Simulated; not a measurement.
# Nb6Pt2, PBE: a self-consistent calculation at fixed positions

Program: an electronic-structure code (development build), plane waves with its own PAW datasets. The cell is strained, with displaced atoms. It was generated, and needn't be a real material.

## Input

Lengths are in Å, energies in eV and positions fractional. Keys for the starting density, mixing and convergence are left out.

```yaml
crystal:
  lattice:
    - [5.138644, 0.006097, 0.000724]
    - [0.006097, 5.145956, -0.02972]
    - [0.000724, -0.02972, 5.121606]
  atoms:
    - { symbol: Nb, position: [0.241879, 0.008622, 0.510078] }
    - { symbol: Nb, position: [0.521619, 0.756389, 0.001998] }
    - { symbol: Nb, position: [0.737368, 0.028289, 0.518199] }
    - { symbol: Nb, position: [0.515676, 0.257201, 0.040177] }
    - { symbol: Nb, position: [0.992124, 0.471894, 0.741814] }
    - { symbol: Nb, position: [0.015747, 0.515878, 0.237889] }
    - { symbol: Pt, position: [0.998889, 0.986241, 0.988862] }
    - { symbol: Pt, position: [0.507558, 0.51479, 0.479726] }
kpoints:
  mp_grid: { grid: [4, 4, 4], shift: [0.5, 0.0, 0.5] }
magnetization:
  spin_polarized: false
scf:
  occupations: { method: cold, width: 0.2629 }
  lower_state_search: "off"
hamiltonian:
  pseudopotentials: { kind: paw }
  xc: pbe
basis:
  ecutwfc: 420
```

## Result

- Free energy: -52362.3206 eV per cell, -6545.2901 eV per atom (its zero depends on the PAW datasets)
- Energy extrapolated to zero smearing: -52362.3100 eV per cell
- Valence electrons: 114
- k-points at the start of the run: 32
- Spin: not polarised

Electrons near each atom are the smooth valence density's integral over a sphere (radii in Å: Nb 1.40, Pt 1.40). The spheres may overlap, only waves up to 11 Å⁻¹ are summed, and the values aren't ionic charges.

| Atom | Electrons |
|---|---|
| Nb 1 | 11.55 |
| Nb 2 | 11.55 |
| Nb 3 | 11.61 |
| Nb 4 | 11.61 |
| Nb 5 | 11.57 |
| Nb 6 | 11.56 |
| Pt 7 | 17.22 |
| Pt 8 | 17.24 |

Long-wave Fourier components of the smooth valence density, as the integral over the cell of the density times exp(-iG·r), in electrons:

| h k l | d, Å | Re | Im |
|---|---|---|---|
| 0 1 0 | 5.146 | 0.00 | -0.48 |
| 1 0 0 | 5.139 | -0.19 | 2.70 |
| 0 0 1 | 5.121 | 0.09 | -1.70 |
| 0 1 -1 | 3.651 | 7.97 | -1.88 |
| 1 1 0 | 3.640 | 9.53 | -0.79 |
| 1 -1 0 | 3.632 | 7.93 | 0.34 |
| 1 0 1 | 3.628 | 8.12 | 6.00 |
| 1 0 -1 | 3.627 | 10.8 | -3.29 |
| 0 1 1 | 3.609 | 9.10 | 6.27 |
| 1 1 -1 | 2.978 | -4.77 | 3.30 |
| 1 -1 1 | 2.974 | -1.49 | -1.64 |
| 1 1 1 | 2.956 | 2.89 | 1.82 |
| 1 -1 -1 | 2.951 | 3.80 | -0.35 |
| 0 2 0 | 2.573 | 28.7 | -0.90 |

This state isn't known to be the ground state.
